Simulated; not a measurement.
# Cd24Nb8, a composed functional: a self-consistent calculation at fixed positions

Program: an electronic-structure code (development build), plane waves with its own PAW datasets. The cell is disordered. It was generated, and needn't be a real material.

## Input

Lengths are in Å, energies in eV and positions fractional. Keys for the starting density, mixing and convergence are left out.

```yaml
crystal:
  lattice:
    - [8.584288, 0.697854, -0.676059]
    - [0.613087, 7.752232, -0.007127]
    - [1.937241, 0.883217, 9.189637]
  atoms:
    - { symbol: Cd, position: [0.706021, 0.543756, 0.558173] }
    - { symbol: Cd, position: [0.559648, 0.203145, 0.099085] }
    - { symbol: Cd, position: [0.347833, 0.925024, 0.442157] }
    - { symbol: Cd, position: [0.502957, 0.879265, 0.182829] }
    - { symbol: Cd, position: [0.226688, 0.16676, 0.62345] }
    - { symbol: Cd, position: [0.955601, 0.535703, 0.361044] }
    - { symbol: Cd, position: [0.66901, 0.911647, 0.411523] }
    - { symbol: Cd, position: [0.381646, 0.384776, 0.723942] }
    - { symbol: Cd, position: [0.859053, 0.95766, 0.889159] }
    - { symbol: Cd, position: [0.332206, 0.438769, 0.999967] }
    - { symbol: Cd, position: [0.652718, 0.19598, 0.549852] }
    - { symbol: Cd, position: [0.145759, 0.870097, 0.754426] }
    - { symbol: Cd, position: [0.240457, 0.593109, 0.240347] }
    - { symbol: Cd, position: [0.195712, 0.506259, 0.521702] }
    - { symbol: Cd, position: [0.827491, 0.69526, 0.091299] }
    - { symbol: Cd, position: [0.440341, 0.276507, 0.364459] }
    - { symbol: Cd, position: [0.432633, 0.712993, 0.666138] }
    - { symbol: Cd, position: [0.483926, 0.605245, 0.381576] }
    - { symbol: Cd, position: [0.019086, 0.392951, 0.111633] }
    - { symbol: Cd, position: [0.563897, 0.554975, 0.103769] }
    - { symbol: Cd, position: [0.913209, 0.197738, 0.670958] }
    - { symbol: Cd, position: [0.830415, 0.015573, 0.164831] }
    - { symbol: Cd, position: [0.170609, 0.935482, 0.17712] }
    - { symbol: Cd, position: [0.743138, 0.351773, 0.282115] }
    - { symbol: Nb, position: [0.369985, 0.80175, 0.946711] }
    - { symbol: Nb, position: [0.136603, 0.208097, 0.350333] }
    - { symbol: Nb, position: [0.064286, 0.539093, 0.830462] }
    - { symbol: Nb, position: [0.806774, 0.341488, 0.929744] }
    - { symbol: Nb, position: [0.201276, 0.160473, 0.928136] }
    - { symbol: Nb, position: [0.55237, 0.078335, 0.832716] }
    - { symbol: Nb, position: [0.709066, 0.695919, 0.811169] }
    - { symbol: Nb, position: [0.995907, 0.91591, 0.504355] }
kpoints:
  mp_grid: { grid: [2, 3, 2], shift: [0.5, 0.5, 0.0] }
magnetization:
  spin_polarized: false
scf:
  occupations: { method: fermi_dirac, width: 0.0604 }
  lower_state_search: "off"
hamiltonian:
  pseudopotentials: { kind: paw }
  xc:
    exchange: { pbe: { weight: 1.0, kappa: 0.732, mu: 0.2108 } }
    correlation: pbesol
basis:
  ecutwfc: 420
```

## Result

- Free energy: -234526.2227 eV per cell, -7328.9445 eV per atom (its zero depends on the PAW datasets)
- Energy extrapolated to zero smearing: -234526.0983 eV per cell
- Valence electrons: 584
- k-points at the start of the run: 6
- Spin: not polarised

Electrons near each atom are the smooth valence density's integral over a sphere (radii in Å: Cd 1.40, Nb 1.40). The spheres may overlap, only waves up to 11 Å⁻¹ are summed, and the values aren't ionic charges.

| Atom | Electrons |
|---|---|
| Cd 1 | 18.99 |
| Cd 2 | 19.14 |
| Cd 3 | 19.13 |
| Cd 4 | 19.08 |
| Cd 5 | 19.13 |
| Cd 6 | 19.06 |
| Cd 7 | 18.92 |
| Cd 8 | 19.13 |
| Cd 9 | 19.10 |
| Cd 10 | 19.13 |
| Cd 11 | 19.04 |
| Cd 12 | 19.15 |
| Cd 13 | 19.07 |
| Cd 14 | 19.04 |
| Cd 15 | 19.01 |
| Cd 16 | 19.09 |
| Cd 17 | 19.10 |
| Cd 18 | 19.17 |
| Cd 19 | 19.21 |
| Cd 20 | 19.25 |
| Cd 21 | 19.01 |
| Cd 22 | 18.96 |
| Cd 23 | 19.04 |
| Cd 24 | 19.03 |
| Nb 25 | 11.39 |
| Nb 26 | 11.37 |
| Nb 27 | 11.21 |
| Nb 28 | 11.29 |
| Nb 29 | 11.27 |
| Nb 30 | 11.25 |
| Nb 31 | 11.24 |
| Nb 32 | 11.11 |

Long-wave Fourier components of the smooth valence density, as its integral over the cell times exp(-iG·r), in electrons:

| h k l | d, Å | Re | Im |
|---|---|---|---|
| 0 0 1 | 9.309 | -13.9 | -43.4 |
| 1 0 0 | 8.467 | -37.8 | -10.8 |
| 0 1 0 | 7.647 | -22.0 | -10.4 |
| 1 0 1 | 6.676 | 40.0 | 37.2 |
| 0 1 1 | 6.185 | 15.2 | 30.0 |
| 1 1 0 | 6.140 | 19.4 | -0.71 |
| 1 0 -1 | 5.919 | -3.93 | -1.13 |
| 0 1 -1 | 5.667 | -6.37 | -10.5 |
| 1 1 1 | 5.546 | -4.14 | 35.1 |
| 1 -1 0 | 5.302 | 6.11 | 23.0 |
| 1 1 -1 | 4.788 | -3.01 | 3.52 |
| 0 0 2 | 4.654 | -3.96 | -29.0 |
| 1 -1 1 | 4.634 | 9.44 | 36.6 |
| 1 -1 -1 | 4.580 | 16.1 | -28.3 |

This state isn't known to be the ground state.
